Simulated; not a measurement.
# Ga3Pt5, r2SCAN: a self-consistent calculation at fixed positions

Program: an electronic-structure code (development build), plane waves with its own PAW datasets. The cell is strained, with displaced atoms. It was generated, and needn't be a real material.

## Input

Lengths are in Å, energies in eV and positions fractional. Keys for the starting density, mixing and convergence are left out.

```yaml
crystal:
  lattice:
    - [4.110114, 4.002154, 0.102515]
    - [3.875929, -3.749367, -0.246065]
    - [0.070569, -0.184972, -3.779093]
  atoms:
    - { symbol: Ga, position: [0.298018, 0.243035, 0.448738] }
    - { symbol: Ga, position: [0.775506, 0.771377, 0.582446] }
    - { symbol: Pt, position: [0.50495, 0.040935, 0.001157] }
    - { symbol: Pt, position: [0.970576, 0.479616, 0.990245] }
    - { symbol: Pt, position: [0.522776, 0.572168, 0.953581] }
    - { symbol: Ga, position: [0.023977, 0.031776, 0.016089] }
    - { symbol: Pt, position: [0.193795, 0.784201, 0.48476] }
    - { symbol: Pt, position: [0.814468, 0.22145, 0.531259] }
kpoints:
  mp_grid: { grid: [3, 4, 5], shift: [0.0, 0.0, 0.0] }
magnetization:
  spin_polarized: false
scf:
  occupations: { method: fermi_dirac, width: 0.0604 }
  lower_state_search: "off"
hamiltonian:
  pseudopotentials: { kind: paw }
  xc: r2scan
basis:
  ecutwfc: 500
```

## Result

- Free energy: -74056.3113 eV per cell, -9257.0389 eV per atom (its zero depends on the PAW datasets)
- Energy extrapolated to zero smearing: -74056.2894 eV per cell
- Valence electrons: 129
- k-points at the start of the run: 31
- Spin: not polarised

Electrons near each atom are the smooth valence density's integral over a sphere (radii in Å: Ga 1.40, Pt 1.40). The spheres may overlap, only waves up to 11 Å⁻¹ are summed, and the values aren't ionic charges.

| Atom | Electrons |
|---|---|
| Ga 1 | 12.34 |
| Ga 2 | 12.82 |
| Pt 3 | 17.24 |
| Pt 4 | 17.44 |
| Pt 5 | 17.22 |
| Ga 6 | 12.92 |
| Pt 7 | 17.26 |
| Pt 8 | 17.43 |

Long-wave Fourier components of the smooth valence density, as its integral over the cell times exp(-iG·r), in electrons:

| h k l | d, Å | Re | Im |
|---|---|---|---|
| 1 0 0 | 5.730 | 5.65 | 3.90 |
| 0 1 0 | 5.372 | 5.03 | -1.57 |
| 1 1 0 | 3.985 | 1.68 | -6.94 |
| 1 -1 0 | 3.857 | -5.42 | -2.74 |
| 0 0 1 | 3.765 | 4.39 | 6.55 |
| 0 1 1 | 3.229 | -13.0 | -4.83 |
| 1 0 -1 | 3.208 | 2.32 | 4.81 |
| 1 0 1 | 3.088 | -19.7 | 2.07 |
| 0 1 -1 | 2.955 | -0.72 | 3.12 |
| 2 0 0 | 2.865 | 7.91 | 6.11 |
| 1 -1 -1 | 2.833 | 2.74 | 1.20 |
| 1 1 1 | 2.794 | -6.12 | -11.7 |
| 0 2 0 | 2.686 | -2.89 | -11.2 |
| 1 1 -1 | 2.682 | -8.47 | -12.3 |

This state isn't known to be the ground state.
